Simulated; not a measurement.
# GeCs2Te6, a composed functional: a self-consistent calculation at fixed positions

Program: an electronic-structure code (development build), plane waves with its own PAW datasets. The cell is disordered. It was generated, and needn't be a real material.

## Input

Lengths are in Å, energies in eV and positions fractional. Keys for the starting density, mixing and convergence are left out.

```yaml
crystal:
  lattice:
    - [8.697443, 0.614673, 0.202831]
    - [-1.614188, 5.294709, 1.748501]
    - [-0.348337, 0.165454, 6.946852]
  atoms:
    - { symbol: Ge, position: [0.30636, 0.356823, 0.444432] }
    - { symbol: Cs, position: [0.445043, 0.556918, 0.932406] }
    - { symbol: Cs, position: [0.917986, 0.027287, 0.524389] }
    - { symbol: Te, position: [0.622863, 0.374303, 0.536644] }
    - { symbol: Te, position: [0.814729, 0.686605, 0.161672] }
    - { symbol: Te, position: [0.278914, 0.837171, 0.448458] }
    - { symbol: Te, position: [0.722528, 0.167604, 0.958102] }
    - { symbol: Te, position: [0.040119, 0.456486, 0.809931] }
    - { symbol: Te, position: [0.136821, 0.983797, 0.046123] }
kpoints:
  mp_grid: { grid: [2, 4, 3], shift: [0.0, 0.5, 0.0] }
magnetization:
  spin_polarized: false
scf:
  occupations: { method: fermi_dirac, width: 0.0994 }
  lower_state_search: "off"
hamiltonian:
  pseudopotentials: { kind: paw }
  xc: { exchange: { slater: 0.35, b88: 0.65 }, correlation: vwn5 }
basis:
  ecutwfc: 420
```

## Result

- Free energy: -57514.3091 eV per cell, -6390.4788 eV per atom (its zero depends on the PAW datasets)
- Energy extrapolated to zero smearing: -57514.2364 eV per cell
- Valence electrons: 128
- k-points at the start of the run: 12
- Spin: not polarised

Electrons near each atom are the smooth valence density's integral over a sphere (radii in Å: Ge 1.40, Cs 1.40, Te 1.40). The spheres may overlap, only waves up to 11 Å⁻¹ are summed, and the values aren't ionic charges.

| Atom | Electrons |
|---|---|
| Ge 1 | 12.62 |
| Cs 2 | 6.72 |
| Cs 3 | 6.73 |
| Te 4 | 14.13 |
| Te 5 | 14.08 |
| Te 6 | 14.11 |
| Te 7 | 14.11 |
| Te 8 | 14.08 |
| Te 9 | 14.07 |

Long-wave Fourier components of the smooth valence density, as its integral over the cell times exp(-iG·r), in electrons:

| h k l | d, Å | Re | Im |
|---|---|---|---|
| 1 0 0 | 8.525 | 8.89 | -2.16 |
| 0 0 1 | 6.545 | 0.02 | -0.95 |
| 0 1 0 | 5.345 | -7.83 | -8.06 |
| 1 0 1 | 5.316 | 15.9 | 20.2 |
| 1 0 -1 | 5.075 | 20.9 | 14.2 |
| 0 1 1 | 5.064 | 28.4 | -6.92 |
| 1 -1 0 | 5.028 | 1.34 | -15.4 |
| 1 -1 -1 | 4.700 | 13.2 | 24.9 |
| 2 0 0 | 4.262 | -23.8 | -5.92 |
| 1 1 0 | 4.153 | 18.3 | 2.79 |
| 1 1 1 | 4.074 | -11.3 | -0.42 |
| 2 -1 0 | 3.737 | 2.48 | -1.54 |
| 2 0 1 | 3.653 | 19.8 | 8.41 |
| 0 1 -1 | 3.587 | -5.10 | 14.7 |

This state isn't known to be the ground state.
